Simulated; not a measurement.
# Ge, a composed functional: a self-consistent calculation at fixed positions

Program: an electronic-structure code (development build), plane waves with its own PAW datasets. The system is an isolated atom, molecule or cluster in a periodic box.

## Input

Lengths are in Å, energies in eV and positions fractional. Keys for the starting density, mixing and convergence are left out.

```yaml
crystal:
  lattice:
    - [9.111296, 0.0, 0.0]
    - [0.0, 8.405034, 0.0]
    - [0.0, 0.0, 10.689145]
  atoms:
    - { symbol: Ge, position: [0.282515, 0.938941, 0.16138] }
kpoints:
  mp_grid: { grid: [1, 1, 1], shift: [0.0, 0.0, 0.0] }
magnetization:
  spin_polarized: false
scf:
  occupations: { method: fermi_dirac }
  lower_state_search: "off"
hamiltonian:
  pseudopotentials: { kind: paw }
  xc: { exchange: { pbe: 0.28, b88: 0.72 }, correlation: pbe }
basis:
  ecutwfc: 420
```

## Result

- Free energy: -4298.2329 eV per cell, -4298.2329 eV per atom (its zero depends on the PAW datasets)
- Energy extrapolated to zero smearing: -4298.0420 eV per cell
- Valence electrons: 14
- k-points at the start of the run: 1
- Spin: not polarised

Electrons near each atom are the smooth valence density's integral over a sphere (radii in Å: Ge 1.40). The spheres may overlap, only waves up to 11 Å⁻¹ are summed, and the values aren't ionic charges.

| Atom | Electrons |
|---|---|
| Ge 1 | 12.32 |

Long-wave Fourier components of the smooth valence density, as its integral over the cell times exp(-iG·r), in electrons:

| h k l | d, Å | Re | Im |
|---|---|---|---|
| 0 0 1 | 10.689 | 7.09 | -11.4 |
| 1 0 0 | 9.111 | -2.68 | -13.0 |
| 0 1 0 | 8.405 | 12.2 | 4.91 |
| 1 0 1 | 6.934 | -12.0 | -4.40 |
| 1 0 -1 | 6.934 | 9.23 | -8.79 |
| 0 1 1 | 6.607 | 10.2 | -7.45 |
| 0 1 -1 | 6.607 | 2.18 | 12.4 |
| 1 1 0 | 6.178 | 2.22 | -12.3 |
| 1 -1 0 | 6.178 | -6.92 | -10.4 |
| 1 1 1 | 5.349 | -8.94 | -8.09 |
| 1 1 -1 | 5.349 | 11.2 | -4.44 |
| 1 -1 1 | 5.349 | -12.1 | 0.38 |
| 1 -1 -1 | 5.349 | 4.98 | -11.0 |
| 0 0 2 | 5.345 | -5.32 | -10.8 |

This state isn't known to be the ground state.
